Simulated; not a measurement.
# Co2I4, ωPBEh: a self-consistent calculation at fixed positions

Program: an electronic-structure code (development build), plane waves with its own PAW datasets. The cell is strained, with displaced atoms. It was generated, and needn't be a real material.

## Input

Lengths are in Å, energies in eV and positions fractional. Keys for the starting density, mixing and convergence are left out.

```yaml
crystal:
  lattice:
    - [5.924925, 3.484408, -0.059303]
    - [-1.944422, 3.431489, -0.03619]
    - [-0.019407, -0.081379, 6.592079]
  atoms:
    - { symbol: Co, position: [0.015204, 0.978798, 0.994235] }
    - { symbol: Co, position: [0.49668, 0.525469, 0.996159] }
    - { symbol: I, position: [0.175595, 0.46884, 0.233436] }
    - { symbol: I, position: [0.667818, 0.997984, 0.227655] }
    - { symbol: I, position: [0.345758, 0.008927, 0.762916] }
    - { symbol: I, position: [0.864147, 0.469493, 0.758802] }
kpoints:
  mp_grid: { grid: [2, 3, 2], shift: [0, 0, 0] }
magnetization:
  spin_polarized: false
scf:
  occupations: { method: gaussian, width: 0.0231 }
hamiltonian:
  pseudopotentials: { kind: paw }
  xc: wpbeh
basis:
  ecutwfc: 420
```

## Result

The hybrid ran on the mesh above. Its free energy and density were then corrected to a 3×5×3 mesh, by adding the change that a PBE run showed between the two meshes.

- Free energy: -40304.2712 eV per cell, -6717.3785 eV per atom (its zero depends on the PAW datasets)
- Valence electrons: 102
- k-points at the start of the run: 8
- Spin: not polarised

Electrons near each atom are the smooth valence density's integral over a sphere (radii in Å: Co 1.39, I 1.40). The spheres may overlap, only waves up to 11 Å⁻¹ are summed, and the values aren't ionic charges.

| Atom | Electrons |
|---|---|
| Co 1 | 16.27 |
| Co 2 | 16.28 |
| I 3 | 15.08 |
| I 4 | 15.08 |
| I 5 | 15.09 |
| I 6 | 15.08 |

Long-wave Fourier components of the smooth valence density, as the integral over the cell of the density times exp(-iG·r), in electrons:

| h k l | d, Å | Re | Im |
|---|---|---|---|
| 1 0 0 | 6.872 | 0.66 | -3.24 |
| 0 0 1 | 6.590 | 37.2 | 1.11 |
| 1 0 -1 | 4.798 | -1.15 | -3.66 |
| 1 0 1 | 4.716 | 0.11 | 0.31 |
| 0 1 0 | 3.943 | 0.46 | -1.13 |
| 1 1 0 | 3.444 | 1.50 | -1.43 |
| 2 0 0 | 3.436 | 8.51 | 0.93 |
| 0 1 -1 | 3.411 | 0.15 | 3.36 |
| 1 -1 0 | 3.397 | 3.11 | 3.51 |
| 0 1 1 | 3.357 | 1.36 | 3.65 |
| 0 0 2 | 3.295 | -16.4 | -0.71 |
| 1 1 -1 | 3.083 | -10.9 | -1.16 |
| 2 0 -1 | 3.068 | 59.9 | -9.57 |
| 1 -1 1 | 3.028 | 56.4 | -4.30 |

This state isn't known to be the ground state. Spin polarisation was switched off, and a magnetic state may lie much lower.
